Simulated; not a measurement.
# MoCsH3, BLYP: a self-consistent calculation at fixed positions

Program: an electronic-structure code (development build), plane waves with its own PAW datasets. The cell is a known structure type with other elements put in, at an estimated volume. It was generated, and needn't be a real material.

## Input

Lengths are in Å, energies in eV and positions fractional. Keys for the starting density, mixing and convergence are left out.

```yaml
crystal:
  lattice:
    - [3.88910121, 0.0, 0.0]
    - [0.0, 3.88910121, 0.0]
    - [0.0, 0.0, 3.88910121]
  atoms:
    - { symbol: Mo, position: [0.5, 0.5, 0.5] }
    - { symbol: Cs, position: [0.0, 0.0, 0.0] }
    - { symbol: H, position: [0.0, 0.0, 0.5] }
    - { symbol: H, position: [0.5, 0.0, 0.0] }
    - { symbol: H, position: [0.0, 0.5, 0.0] }
kpoints:
  mp_grid: { grid: [5, 5, 5], shift: [0.5, 0.5, 0.5] }
magnetization:
  spin_polarized: false
scf:
  occupations: { method: gaussian, width: 0.1371 }
  lower_state_search: "off"
hamiltonian:
  pseudopotentials: { kind: paw }
  xc: blyp
basis:
  ecutwfc: 420
```

## Result

- Free energy: -10692.4389 eV per cell, -2138.4878 eV per atom (its zero depends on the PAW datasets)
- Energy extrapolated to zero smearing: -10692.4066 eV per cell
- Valence electrons: 26
- k-points at the start of the run: 10
- Spin: not polarised

Electrons near each atom are the smooth valence density's integral over a sphere (radii in Å: Mo 1.40, Cs 1.40, H 0.66). The spheres may overlap, only waves up to 11 Å⁻¹ are summed, and the values aren't ionic charges.

| Atom | Electrons |
|---|---|
| Mo 1 | 12.27 |
| Cs 2 | 7.12 |
| H 3 | 0.67 |
| H 4 | 0.67 |
| H 5 | 0.67 |

Long-wave Fourier components of the smooth valence density, as its integral over the cell times exp(-iG·r), in electrons:

| h k l | d, Å | Re | Im |
|---|---|---|---|
| 0 0 1 | 3.889 | -4.26 | 0.00 |
| 0 1 0 | 3.889 | -4.26 | 0.00 |
| 1 0 0 | 3.889 | -4.26 | 0.00 |
| 0 1 1 | 2.750 | 8.75 | 0.00 |
| 0 1 -1 | 2.750 | 8.75 | 0.00 |
| 1 0 1 | 2.750 | 8.75 | 0.00 |
| 1 0 -1 | 2.750 | 8.75 | 0.00 |
| 1 1 0 | 2.750 | 8.75 | 0.00 |
| 1 -1 0 | 2.750 | 8.75 | 0.00 |
| 1 1 1 | 2.245 | -5.78 | 0.00 |
| 1 1 -1 | 2.245 | -5.78 | 0.00 |
| 1 -1 1 | 2.245 | -5.78 | 0.00 |
| 1 -1 -1 | 2.245 | -5.78 | 0.00 |
| 0 0 2 | 1.945 | 5.97 | 0.00 |

This state isn't known to be the ground state.
